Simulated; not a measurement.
# InB6, a composed functional: a self-consistent calculation at fixed positions

Program: an electronic-structure code (development build), plane waves with its own PAW datasets. The cell is a known structure type with other elements put in, at an estimated volume. It was generated, and needn't be a real material.

## Input

Lengths are in Å, energies in eV and positions fractional. Keys for the starting density, mixing and convergence are left out.

```yaml
crystal:
  lattice:
    - [4.145897, 0.0, 0.0]
    - [0.0, 4.145897, 0.0]
    - [0.0, 0.0, 4.145897]
  atoms:
    - { symbol: In, position: [0.0, 0.0, 0.0] }
    - { symbol: B, position: [0.5, 0.5, 0.2] }
    - { symbol: B, position: [0.5, 0.5, 0.8] }
    - { symbol: B, position: [0.2, 0.5, 0.5] }
    - { symbol: B, position: [0.8, 0.5, 0.5] }
    - { symbol: B, position: [0.5, 0.2, 0.5] }
    - { symbol: B, position: [0.5, 0.8, 0.5] }
kpoints:
  mp_grid: { grid: [4, 4, 4], shift: [0.5, 0.5, 0.5] }
magnetization:
  spin_polarized: false
scf:
  occupations: { method: gaussian, width: 0.0422 }
  lower_state_search: "off"
hamiltonian:
  pseudopotentials: { kind: paw }
  xc: { exchange: { rpbe: 0.57, slater: 0.43 }, correlation: lda }
basis:
  ecutwfc: 420
```

## Result

- Free energy: -6508.8932 eV per cell, -929.8419 eV per atom (its zero depends on the PAW datasets)
- Energy extrapolated to zero smearing: -6508.8932 eV per cell
- Valence electrons: 31
- k-points at the start of the run: 4
- Spin: not polarised

Electrons near each atom are the smooth valence density's integral over a sphere (radii in Å: In 1.40, B 1.15). The spheres may overlap, only waves up to 11 Å⁻¹ are summed, and the values aren't ionic charges.

| Atom | Electrons |
|---|---|
| In 1 | 11.23 |
| B 2 | 3.55 |
| B 3 | 3.55 |
| B 4 | 3.55 |
| B 5 | 3.55 |
| B 6 | 3.55 |
| B 7 | 3.55 |

Long-wave Fourier components of the smooth valence density, as its integral over the cell times exp(-iG·r), in electrons:

| h k l | d, Å | Re | Im |
|---|---|---|---|
| 0 0 1 | 4.146 | 2.48 | 0.00 |
| 0 1 0 | 4.146 | 2.48 | 0.00 |
| 1 0 0 | 4.146 | 2.48 | 0.00 |
| 0 1 1 | 2.932 | 8.42 | 0.00 |
| 0 1 -1 | 2.932 | 8.42 | 0.00 |
| 1 0 1 | 2.932 | 8.42 | 0.00 |
| 1 0 -1 | 2.932 | 8.42 | 0.00 |
| 1 1 0 | 2.932 | 8.42 | 0.00 |
| 1 -1 0 | 2.932 | 8.42 | 0.00 |
| 1 1 1 | 2.394 | 7.87 | 0.00 |
| 1 1 -1 | 2.394 | 7.87 | 0.00 |
| 1 -1 1 | 2.394 | 7.87 | 0.00 |
| 1 -1 -1 | 2.394 | 7.87 | 0.00 |
| 0 0 2 | 2.073 | 6.60 | 0.00 |

This state isn't known to be the ground state.
